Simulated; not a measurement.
# O2Zr2Ti3, PBE +U: a self-consistent calculation at fixed positions

Program: an electronic-structure code (development build), plane waves with its own PAW datasets. The cell is a crystal's, with a point defect. It was generated, and needn't be a real material.

## Input

Lengths are in Å, energies in eV and positions fractional. Keys for the starting density, mixing and convergence are left out.

```yaml
crystal:
  lattice:
    - [2.54927, 4.15294, -0.035728]
    - [2.436959, -4.086245, 0.036693]
    - [-0.001218, 0.054287, -6.230931]
  atoms:
    - { symbol: O, position: [0.78798, 0.250519, 0.978053] }
    - { symbol: O, position: [0.251699, 0.772982, 0.996283] }
    - { symbol: Zr, position: [0.995199, 0.988588, 0.498999] }
    - { symbol: Ti, position: [0.385633, 0.695568, 0.753141] }
    - { symbol: Ti, position: [0.681454, 0.39038, 0.267703] }
    - { symbol: Ti, position: [0.302038, 0.668804, 0.261716] }
    - { symbol: Zr, position: [0.996782, 0.995547, 0.018701] }
kpoints:
  mp_grid: { grid: [4, 4, 3], shift: [0.5, 0.5, 0.5] }
magnetization:
  spin_polarized: true
scf:
  occupations: { method: fermi_dirac }
hamiltonian:
  pseudopotentials: { kind: paw }
  xc: pbe
  hubbard:
    projectors: all-electron-ortho-atomic
    sites: [{ species: Ti, l: d, u_eff: 2.85 }]
basis:
  ecutwfc: 420
```

## Result

- Free energy: -16993.7846 eV per cell, -2427.6835 eV per atom (its zero depends on the PAW datasets)
- Energy extrapolated to zero smearing: -16993.6950 eV per cell
- Valence electrons: 72
- k-points at the start of the run: 24
- Spin: collinear
- Total spin moment of the cell: about 1.5 μB

Electrons near each atom are the smooth valence density's integral over a sphere (radii in Å: O 0.95, Zr 1.40, Ti 1.40). The spheres may overlap, only waves up to 11 Å⁻¹ are summed, and the values aren't ionic charges. The spin moments are the program's own, from other spheres that don't overlap.

| Atom | Electrons | Spin moment, μB |
|---|---|---|
| O 1 | 5.69 | 0.05 |
| O 2 | 6.00 | -0.06 |
| Zr 3 | 10.03 | 0.09 |
| Ti 4 | 11.24 | 0.74 |
| Ti 5 | 10.91 | -0.85 |
| Ti 6 | 11.40 | 0.59 |
| Zr 7 | 10.53 | 0.00 |

Long-wave Fourier components of the smooth valence density, as its integral over the cell times exp(-iG·r), in electrons:

| h k l | d, Å | Re | Im |
|---|---|---|---|
| 0 0 1 | 6.230 | 9.25 | -10.8 |
| 1 0 0 | 4.316 | 4.08 | -5.99 |
| 0 1 0 | 4.214 | 2.49 | 11.4 |
| 1 -1 0 | 4.118 | -5.62 | 6.30 |
| 1 0 1 | 3.562 | 5.96 | -1.49 |
| 1 0 -1 | 3.534 | -2.93 | 0.43 |
| 0 1 -1 | 3.506 | 6.62 | -6.77 |
| 0 1 1 | 3.475 | -3.39 | 6.34 |
| 1 -1 1 | 3.463 | -18.1 | 4.01 |
| 1 -1 -1 | 3.408 | 0.46 | -1.38 |
| 0 0 2 | 3.115 | -1.21 | 3.27 |
| 1 0 2 | 2.536 | 18.3 | 2.63 |
| 0 1 -2 | 2.517 | 18.8 | -4.27 |
| 1 0 -2 | 2.516 | 20.3 | 6.06 |

This state isn't known to be the ground state.
